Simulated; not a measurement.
# CuNiC2O7, PBE: a self-consistent calculation at fixed positions

Program: an electronic-structure code (development build), plane waves with its own PAW datasets. The cell is a known structure type with other elements put in, then strained and with its atoms displaced. It was generated, and needn't be a real material.

## Input

Lengths are in Å, energies in eV and positions fractional. Keys for the starting density, mixing and convergence are left out.

```yaml
crystal:
  lattice:
    - [1.652321, -3.885665, -0.06088]
    - [2.377205, 1.943149, 3.915537]
    - [-2.331808, -1.811996, 3.83436]
  atoms:
    - { symbol: Cu, position: [0.731789, 0.927585, 0.523027] }
    - { symbol: Ni, position: [0.718081, 0.288269, 0.928673] }
    - { symbol: C, position: [0.314291, 0.398449, 0.410245] }
    - { symbol: C, position: [0.141982, 0.773346, 0.028066] }
    - { symbol: O, position: [0.040042, 0.258525, 0.58289] }
    - { symbol: O, position: [0.504918, 0.291458, 0.246206] }
    - { symbol: O, position: [0.508509, 0.547497, 0.556925] }
    - { symbol: O, position: [0.231073, 0.560212, 0.142852] }
    - { symbol: O, position: [0.48091, 0.016617, 0.835943] }
    - { symbol: O, position: [0.969717, 0.645274, 0.853443] }
    - { symbol: O, position: [0.931629, 0.979309, 0.141824] }
kpoints:
  mp_grid: { grid: [5, 4, 4], shift: [0.0, 0.0, 0.0] }
magnetization:
  spin_polarized: false
scf:
  occupations: { method: tetrahedron }
  lower_state_search: "off"
hamiltonian:
  pseudopotentials: { kind: paw }
  xc: pbe
basis:
  ecutwfc: 420
```

## Result

- Free energy: -16924.6143 eV per cell, -1538.6013 eV per atom (its zero depends on the PAW datasets)
- Valence electrons: 87
- k-points at the start of the run: 42
- Spin: not polarised

Electrons near each atom are the smooth valence density's integral over a sphere (radii in Å: Cu 1.40, Ni 1.38, C 1.06, O 0.95). The spheres may overlap, only waves up to 11 Å⁻¹ are summed, and the values aren't ionic charges.

| Atom | Electrons |
|---|---|
| Cu 1 | 19.20 |
| Ni 2 | 19.18 |
| C 3 | 5.89 |
| C 4 | 5.24 |
| O 5 | 5.98 |
| O 6 | 6.07 |
| O 7 | 5.81 |
| O 8 | 6.23 |
| O 9 | 5.74 |
| O 10 | 5.86 |
| O 11 | 5.65 |

Long-wave Fourier components of the smooth valence density, as its integral over the cell times exp(-iG·r), in electrons:

| h k l | d, Å | Re | Im |
|---|---|---|---|
| 0 1 0 | 4.694 | 5.00 | -9.34 |
| 0 0 1 | 4.596 | 1.12 | 6.84 |
| 1 0 0 | 4.067 | -4.29 | 22.9 |
| 0 1 1 | 3.873 | -8.35 | -7.00 |
| 1 -1 0 | 3.495 | -5.16 | 9.22 |
| 1 0 1 | 3.401 | -6.11 | -3.04 |
| 0 1 -1 | 2.901 | -10.2 | -11.4 |
| 1 -1 -1 | 2.834 | -26.3 | -13.7 |
| 1 0 -1 | 2.783 | 14.3 | -2.83 |
| 1 1 1 | 2.776 | 26.0 | -7.81 |
| 1 1 0 | 2.776 | 7.59 | 21.4 |
| 1 -1 1 | 2.732 | -22.0 | -34.5 |
| 0 2 1 | 2.378 | -12.0 | -11.2 |
| 0 2 0 | 2.347 | 1.42 | 11.4 |

This state isn't known to be the ground state.
